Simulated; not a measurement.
# Ta2Ni6Al2Ge4, a composed functional: a self-consistent calculation at fixed positions

Program: an electronic-structure code (development build), plane waves with its own PAW datasets. The cell is a stack of two films. It was generated, and needn't be a real material.

## Input

Lengths are in Å, energies in eV and positions fractional. Keys for the starting density, mixing and convergence are left out.

```yaml
crystal:
  lattice:
    - [4.594418, -0.001982, -0.000461]
    - [-0.002181, 5.063226, -0.002727]
    - [-0.00094, -0.005049, 9.43632]
  atoms:
    - { symbol: Ta, position: [0.309241, 0.21719, 0.342645] }
    - { symbol: Ta, position: [0.017248, 0.711822, 0.11243] }
    - { symbol: Ni, position: [0.814121, 0.478849, 0.34692] }
    - { symbol: Ni, position: [0.828876, 0.988636, 0.356689] }
    - { symbol: Ni, position: [0.511417, 0.023347, 0.108917] }
    - { symbol: Ni, position: [0.442031, 0.474534, 0.117708] }
    - { symbol: Ni, position: [0.985085, 0.216481, 0.107629] }
    - { symbol: Ni, position: [0.312994, 0.694635, 0.340998] }
    - { symbol: Al, position: [0.397703, 0.365006, 0.627802] }
    - { symbol: Al, position: [0.92082, 0.085828, 0.845263] }
    - { symbol: Ge, position: [0.904547, 0.630652, 0.666126] }
    - { symbol: Ge, position: [0.367453, 0.36706, 0.935103] }
    - { symbol: Ge, position: [0.915724, 0.0733, 0.540579] }
    - { symbol: Ge, position: [0.376476, 0.879378, 0.759176] }
kpoints:
  mp_grid: { grid: [4, 4, 2], shift: [0.0, 0.0, 0.0] }
magnetization:
  spin_polarized: false
scf:
  occupations: { method: fermi_dirac }
  lower_state_search: "off"
hamiltonian:
  pseudopotentials: { kind: paw }
  xc: { exchange: r2scan, correlation: pbe }
basis:
  ecutwfc: 500
```

## Result

- Free energy: -73235.4192 eV per cell, -5231.1014 eV per atom (its zero depends on the PAW datasets)
- Energy extrapolated to zero smearing: -73235.3038 eV per cell
- Valence electrons: 196
- k-points at the start of the run: 20
- Spin: not polarised

Electrons near each atom are the smooth valence density's integral over a sphere (radii in Å: Ta 1.40, Ni 1.38, Al 1.40, Ge 1.40). The spheres may overlap, only waves up to 11 Å⁻¹ are summed, and the values aren't ionic charges.

| Atom | Electrons |
|---|---|
| Ta 1 | 11.35 |
| Ta 2 | 11.15 |
| Ni 3 | 17.74 |
| Ni 4 | 18.59 |
| Ni 5 | 17.78 |
| Ni 6 | 18.81 |
| Ni 7 | 18.00 |
| Ni 8 | 17.81 |
| Al 9 | 2.03 |
| Al 10 | 2.06 |
| Ge 11 | 12.90 |
| Ge 12 | 13.92 |
| Ge 13 | 13.96 |
| Ge 14 | 12.88 |

Long-wave Fourier components of the smooth valence density, as its integral over the cell times exp(-iG·r), in electrons:

| h k l | d, Å | Re | Im |
|---|---|---|---|
| 0 0 1 | 9.436 | 5.31 | -56.7 |
| 0 1 0 | 5.063 | 1.25 | -5.99 |
| 0 0 2 | 4.718 | -9.71 | -8.85 |
| 1 0 0 | 4.594 | 2.36 | -3.51 |
| 0 1 -1 | 4.463 | 3.23 | -22.6 |
| 0 1 1 | 4.460 | -21.0 | -12.8 |
| 1 0 -1 | 4.131 | -32.2 | -23.8 |
| 1 0 1 | 4.130 | -22.2 | -22.4 |
| 0 1 -2 | 3.454 | 11.0 | -20.0 |
| 0 1 2 | 3.450 | -2.62 | -29.9 |
| 1 -1 0 | 3.404 | 0.32 | 13.5 |
| 1 1 0 | 3.401 | 10.6 | 7.44 |
| 1 0 -2 | 3.292 | 2.53 | 9.68 |
| 1 0 2 | 3.291 | 8.81 | -1.43 |

This state isn't known to be the ground state.
